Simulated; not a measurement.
# DyN, PBE: a self-consistent calculation at fixed positions

Program: an electronic-structure code (development build), plane waves with its own PAW datasets. The cell matches entry 9008624 of the Crystallography Open Database, at 1.019 times its volume per atom.

## Input

Lengths are in Å, energies in eV and positions fractional. Keys for the starting density, mixing and convergence are left out.

```yaml
crystal:
  lattice:
    - [0.0, 2.467578, 2.467578]
    - [2.467578, 0.0, 2.467578]
    - [2.467578, 2.467578, 0.0]
  atoms:
    - { symbol: Dy, position: [0.0, 0.0, 0.0] }
    - { symbol: "N", position: [0.5, 0.5, 0.5] }
kpoints:
  mp_grid: { grid: [6, 6, 6], shift: [0.0, 0.0, 0.0] }
magnetization:
  spin_polarized: false
scf:
  occupations: { method: fermi_dirac }
  lower_state_search: "off"
hamiltonian:
  pseudopotentials: { kind: paw }
  xc: pbe
basis:
  ecutwfc: 420
```

## Result

- Free energy: -10988.5304 eV per cell, -5494.2652 eV per atom (its zero depends on the PAW datasets)
- Energy extrapolated to zero smearing: -10988.1951 eV per cell
- Valence electrons: 25
- k-points at the start of the run: 16
- Spin: not polarised

Electrons near each atom are the smooth valence density's integral over a sphere (radii in Å: Dy 1.40, N 1.02). The spheres may overlap, only waves up to 11 Å⁻¹ are summed, and the values aren't ionic charges.

| Atom | Electrons |
|---|---|
| Dy 1 | 17.96 |
| N 2 | 4.75 |

Long-wave Fourier components of the smooth valence density, as its integral over the cell times exp(-iG·r), in electrons:

| h k l | d, Å | Re | Im |
|---|---|---|---|
| 0 0 1 | 2.849 | 8.85 | 0.00 |
| 0 1 0 | 2.849 | 8.85 | 0.00 |
| 1 0 0 | 2.849 | 8.85 | 0.00 |
| 1 1 1 | 2.849 | 8.85 | 0.00 |
| 0 1 1 | 2.468 | 13.7 | 0.00 |
| 1 0 1 | 2.468 | 13.7 | 0.00 |
| 1 1 0 | 2.468 | 13.7 | 0.00 |
| 0 1 -1 | 1.745 | 8.58 | 0.00 |
| 1 0 -1 | 1.745 | 8.58 | 0.00 |
| 1 1 2 | 1.745 | 8.58 | 0.00 |
| 1 2 1 | 1.745 | 8.58 | 0.00 |
| 1 -1 0 | 1.745 | 8.58 | 0.00 |
| 2 1 1 | 1.745 | 8.58 | 0.00 |
| 0 1 2 | 1.488 | 4.43 | 0.00 |

This state isn't known to be the ground state.
